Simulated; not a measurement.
# Pt2Na6, PBE with spin-orbit coupling: a self-consistent calculation at fixed positions

Program: an electronic-structure code (development build), plane waves with its own PAW datasets. The cell is a known structure type with other elements put in, then strained and with its atoms displaced. It was generated, and needn't be a real material.

## Input

Lengths are in Å, energies in eV and positions fractional. Keys for the starting density, mixing and convergence are left out.

```yaml
crystal:
  lattice:
    - [4.867391, 0.097482, 0.006087]
    - [-2.349274, 4.112017, -0.010721]
    - [0.010633, -0.015489, 8.454686]
  atoms:
    - { symbol: Pt, position: [0.33365, 0.679313, 0.231759] }
    - { symbol: Pt, position: [0.699084, 0.400978, 0.789052] }
    - { symbol: Na, position: [0.041068, 0.97626, 0.257562] }
    - { symbol: Na, position: [0.056165, 0.050541, 0.751026] }
    - { symbol: Na, position: [0.258599, 0.68018, 0.593328] }
    - { symbol: Na, position: [0.671681, 0.303118, 0.110289] }
    - { symbol: Na, position: [0.399314, 0.664836, 0.886681] }
    - { symbol: Na, position: [0.637091, 0.289847, 0.421758] }
kpoints:
  mp_grid: { grid: [4, 4, 2], shift: [0.0, 0.5, 0.0] }
magnetization:
  noncollinear: true
  spin_orbit: true
scf:
  occupations: { method: fermi_dirac }
hamiltonian:
  pseudopotentials: { kind: paw_fr }
  xc: pbe
basis:
  ecutwfc: 420
```

## Result

- Free energy: -34032.5207 eV per cell, -4254.0651 eV per atom (its zero depends on the PAW datasets)
- Energy extrapolated to zero smearing: -34032.4823 eV per cell
- Valence electrons: 90
- k-points at the start of the run: 16
- Spin: spinor wavefunctions, with every site's spin moment under 0.01 μB

Electrons near each atom are the smooth valence density's integral over a sphere (radii in Å: Pt 1.40, Na 1.40). The spheres may overlap, only waves up to 11 Å⁻¹ are summed, and the values aren't ionic charges.

| Atom | Electrons |
|---|---|
| Pt 1 | 16.93 |
| Pt 2 | 16.96 |
| Na 3 | 8.54 |
| Na 4 | 8.47 |
| Na 5 | 8.37 |
| Na 6 | 8.46 |
| Na 7 | 8.54 |
| Na 8 | 8.35 |

Long-wave Fourier components of the smooth valence density, as its integral over the cell times exp(-iG·r), in electrons:

| h k l | d, Å | Re | Im |
|---|---|---|---|
| 0 0 1 | 8.455 | 4.13 | 0.42 |
| 1 0 0 | 4.275 | -12.1 | -2.91 |
| 0 0 2 | 4.227 | -31.4 | 3.61 |
| 0 1 0 | 4.158 | -14.0 | 2.15 |
| 1 -1 0 | 4.127 | -14.3 | -5.67 |
| 1 0 1 | 3.815 | -14.0 | 7.37 |
| 1 0 -1 | 3.814 | 4.76 | 1.92 |
| 0 1 -1 | 3.737 | -11.0 | 6.36 |
| 0 1 1 | 3.726 | 3.07 | -7.12 |
| 1 -1 1 | 3.715 | 9.90 | 7.31 |
| 1 -1 -1 | 3.703 | -4.73 | -3.24 |
| 1 0 2 | 3.006 | -15.6 | -0.40 |
| 1 0 -2 | 3.005 | -0.74 | 9.94 |
| 0 1 -2 | 2.970 | -7.62 | -2.04 |

This state isn't known to be the ground state.
